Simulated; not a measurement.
# KCo2PS4, PBE +U: a self-consistent calculation at fixed positions

Program: an electronic-structure code (development build), plane waves with its own PAW datasets. The cell is a slab in vacuum. It was generated, and needn't be a real material.

## Input

Lengths are in Å, energies in eV and positions fractional. Keys for the starting density, mixing and convergence are left out.

```yaml
crystal:
  lattice:
    - [5.993267, 0.0, 0.0]
    - [0.026111, -9.246153, 0.0]
    - [0.0, 0.0, 14.011839]
  atoms:
    - { symbol: K, position: [0.717763, 0.143932, 0.146622] }
    - { symbol: Co, position: [0.200059, 0.888002, 0.148877] }
    - { symbol: Co, position: [0.225025, 0.395169, 0.141886] }
    - { symbol: P, position: [0.707233, 0.630954, 0.1529] }
    - { symbol: S, position: [0.232927, 0.149635, 0.065824] }
    - { symbol: S, position: [0.823084, 0.841075, 0.079633] }
    - { symbol: S, position: [0.37986, 0.653475, 0.123734] }
    - { symbol: S, position: [0.820618, 0.460763, 0.082709] }
kpoints:
  mp_grid: { grid: [3, 2, 1], shift: [0.5, 0.5, 0.0] }
magnetization:
  spin_polarized: false
scf:
  occupations: { method: fermi_dirac }
hamiltonian:
  pseudopotentials: { kind: paw }
  xc: pbe
  hubbard:
    projectors: all-electron-ortho-atomic
    sites: [{ species: Co, l: d, u_eff: 1.11 }]
basis:
  ecutwfc: 420
```

## Result

- Free energy: -16148.7412 eV per cell, -2018.5927 eV per atom (its zero depends on the PAW datasets)
- Energy extrapolated to zero smearing: -16148.5017 eV per cell
- Valence electrons: 72
- k-points at the start of the run: 3
- Spin: not polarised

Electrons near each atom are the smooth valence density's integral over a sphere (radii in Å: K 1.40, Co 1.39, P 1.39, S 1.32). The spheres may overlap, only waves up to 11 Å⁻¹ are summed, and the values aren't ionic charges.

| Atom | Electrons |
|---|---|
| K 1 | 7.85 |
| Co 2 | 15.99 |
| Co 3 | 15.95 |
| P 4 | 5.08 |
| S 5 | 5.07 |
| S 6 | 5.16 |
| S 7 | 5.42 |
| S 8 | 5.42 |

Eigenvalues of the Hubbard occupation matrices (for one spin):

- Co 2 3d: 0.46 0.69 0.88 0.94 0.95
- Co 3 3d: 0.46 0.71 0.84 0.95 0.96

Long-wave Fourier components of the smooth valence density, as its integral over the cell times exp(-iG·r), in electrons:

| h k l | d, Å | Re | Im |
|---|---|---|---|
| 0 0 1 | 14.012 | 48.0 | -49.1 |
| 0 1 0 | 9.246 | -0.65 | 0.77 |
| 0 1 1 | 7.717 | 0.64 | 0.41 |
| 0 1 -1 | 7.717 | -1.66 | -0.66 |
| 0 0 2 | 7.006 | -2.34 | -59.8 |
| 1 0 0 | 5.993 | 6.10 | -18.7 |
| 0 1 2 | 5.584 | 0.32 | -0.42 |
| 0 1 -2 | 5.584 | -0.81 | -2.37 |
| 1 0 1 | 5.510 | -10.4 | -14.8 |
| 1 0 -1 | 5.510 | 19.5 | -7.53 |
| 1 1 0 | 5.036 | 2.27 | 0.30 |
| 1 -1 0 | 5.023 | 3.29 | -0.03 |
| 1 1 1 | 4.739 | 1.06 | -4.34 |
| 1 1 -1 | 4.739 | -1.66 | 3.57 |

This state isn't known to be the ground state.
